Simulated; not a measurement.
# LuFe2, PBE0: a self-consistent calculation at fixed positions

Program: an electronic-structure code (development build), plane waves with its own PAW datasets. The cell is a known structure type with other elements put in, then strained and with its atoms displaced. It was generated, and needn't be a real material.

## Input

Lengths are in Å, energies in eV and positions fractional. Keys for the starting density, mixing and convergence are left out.

```yaml
crystal:
  lattice:
    - [0.01546, 2.990288, 0.029567]
    - [3.052226, 0.01546, -0.033983]
    - [1.593995, 1.450539, -5.47237]
  atoms:
    - { symbol: Lu, position: [0.008322, 0.016871, 0.995489] }
    - { symbol: Fe, position: [0.351314, 0.346427, 0.304463], spin: 4.0 }
    - { symbol: Fe, position: [0.694755, 0.656638, 0.572872], spin: 4.0 }
kpoints:
  mp_grid: { grid: [6, 6, 4], shift: [0, 0, 0] }
magnetization:
  spin_polarized: true
scf:
  occupations: { method: fermi_dirac, width: 0.1327 }
hamiltonian:
  pseudopotentials: { kind: paw }
  xc: pbe0
basis:
  ecutwfc: 420
```

## Result

- Free energy: -23687.3536 eV per cell, -7895.7845 eV per atom (its zero depends on the PAW datasets)
- Energy extrapolated to zero smearing: -23687.3398 eV per cell
- Valence electrons: 57
- k-points at the start of the run: 76
- Spin: collinear
- Total spin moment of the cell: about 5.4 μB

Electrons near each atom are the smooth valence density's integral over a sphere (radii in Å: Lu 1.40, Fe 1.40). The spheres may overlap, only waves up to 11 Å⁻¹ are summed, and the values aren't ionic charges. The spin moments are the program's own, from other spheres that don't overlap.

| Atom | Electrons | Spin moment, μB |
|---|---|---|
| Lu 1 | 23.17 | -0.21 |
| Fe 2 | 15.75 | 2.80 |
| Fe 3 | 15.35 | 3.28 |

Long-wave Fourier components of the smooth valence density, as the integral over the cell of the density times exp(-iG·r), in electrons:

| h k l | d, Å | Re | Im |
|---|---|---|---|
| 0 0 1 | 5.468 | 4.30 | -6.60 |
| 0 1 1 | 2.956 | 11.8 | -3.28 |
| 0 1 0 | 2.922 | 4.17 | -1.71 |
| 1 0 0 | 2.898 | 6.31 | 0.58 |
| 1 0 1 | 2.870 | 9.28 | -2.17 |
| 0 0 2 | 2.734 | 14.4 | -0.82 |
| 0 1 2 | 2.366 | 26.9 | 11.1 |
| 1 0 -1 | 2.334 | 30.5 | -10.6 |
| 0 1 -1 | 2.315 | 31.6 | -9.22 |
| 1 0 2 | 2.290 | 28.4 | 10.3 |
| 1 1 1 | 2.147 | 30.3 | 2.24 |
| 1 -1 0 | 2.124 | 30.8 | -1.66 |
| 1 -1 -1 | 2.000 | 1.89 | 6.45 |
| 1 1 2 | 2.000 | 1.20 | -9.19 |

This state isn't known to be the ground state.
